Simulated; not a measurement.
# Sb4Zr4Pt4, PBE: a self-consistent calculation at fixed positions

Program: an electronic-structure code (development build), plane waves with its own PAW datasets. The cell is a known structure type with other elements put in, then strained and with its atoms displaced. It was generated, and needn't be a real material.

## Input

Lengths are in Å, energies in eV and positions fractional. Keys for the starting density, mixing and convergence are left out.

```yaml
crystal:
  lattice:
    - [6.873106, -0.001698, 0.000461]
    - [-0.001069, 4.327152, -0.004082]
    - [0.000533, -0.007491, 7.877642]
  atoms:
    - { symbol: Sb, position: [0.254942, 0.253535, 0.11461] }
    - { symbol: Sb, position: [0.237242, 0.757497, 0.618755] }
    - { symbol: Sb, position: [0.7574, 0.23285, 0.401196] }
    - { symbol: Sb, position: [0.742305, 0.777813, 0.899182] }
    - { symbol: Zr, position: [0.517181, 0.236928, 0.693976] }
    - { symbol: Zr, position: [0.993175, 0.738893, 0.205146] }
    - { symbol: Zr, position: [0.00643, 0.230174, 0.789689] }
    - { symbol: Zr, position: [0.475623, 0.734915, 0.316374] }
    - { symbol: Pt, position: [0.659779, 0.231939, 0.059494] }
    - { symbol: Pt, position: [0.837182, 0.76372, 0.563267] }
    - { symbol: Pt, position: [0.150471, 0.253282, 0.441408] }
    - { symbol: Pt, position: [0.350985, 0.740717, 0.919251] }
kpoints:
  mp_grid: { grid: [3, 4, 3], shift: [0.5, 0.0, 0.5] }
magnetization:
  spin_polarized: false
scf:
  occupations: { method: fermi_dirac }
  lower_state_search: "off"
hamiltonian:
  pseudopotentials: { kind: paw }
  xc: pbe
basis:
  ecutwfc: 420
```

## Result

- Free energy: -92772.8266 eV per cell, -7731.0689 eV per atom (its zero depends on the PAW datasets)
- Energy extrapolated to zero smearing: -92772.7228 eV per cell
- Valence electrons: 180
- k-points at the start of the run: 19
- Spin: not polarised

Electrons near each atom are the smooth valence density's integral over a sphere (radii in Å: Sb 1.40, Zr 1.40, Pt 1.40). The spheres may overlap, only waves up to 11 Å⁻¹ are summed, and the values aren't ionic charges.

| Atom | Electrons |
|---|---|
| Sb 1 | 13.37 |
| Sb 2 | 13.54 |
| Sb 3 | 13.50 |
| Sb 4 | 13.53 |
| Zr 5 | 10.03 |
| Zr 6 | 10.00 |
| Zr 7 | 10.04 |
| Zr 8 | 9.97 |
| Pt 9 | 17.17 |
| Pt 10 | 17.23 |
| Pt 11 | 17.19 |
| Pt 12 | 17.17 |

Long-wave Fourier components of the smooth valence density, as its integral over the cell times exp(-iG·r), in electrons:

| h k l | d, Å | Re | Im |
|---|---|---|---|
| 0 0 1 | 7.878 | -3.09 | 3.22 |
| 1 0 0 | 6.873 | 0.39 | 0.90 |
| 1 0 1 | 5.179 | -21.3 | -0.81 |
| 1 0 -1 | 5.179 | -20.8 | 2.19 |
| 0 1 0 | 4.327 | 5.53 | -0.08 |
| 0 0 2 | 3.939 | 20.6 | 1.05 |
| 0 1 -1 | 3.796 | 18.9 | -2.69 |
| 0 1 1 | 3.790 | -18.7 | 3.73 |
| 1 -1 0 | 3.663 | -0.55 | 7.06 |
| 1 1 0 | 3.661 | 1.72 | 4.43 |
| 2 0 0 | 3.437 | -30.7 | -0.51 |
| 1 0 2 | 3.418 | -8.15 | 3.62 |
| 1 0 -2 | 3.417 | 6.28 | 9.47 |
| 1 -1 1 | 3.323 | -7.43 | -0.48 |

This state isn't known to be the ground state.
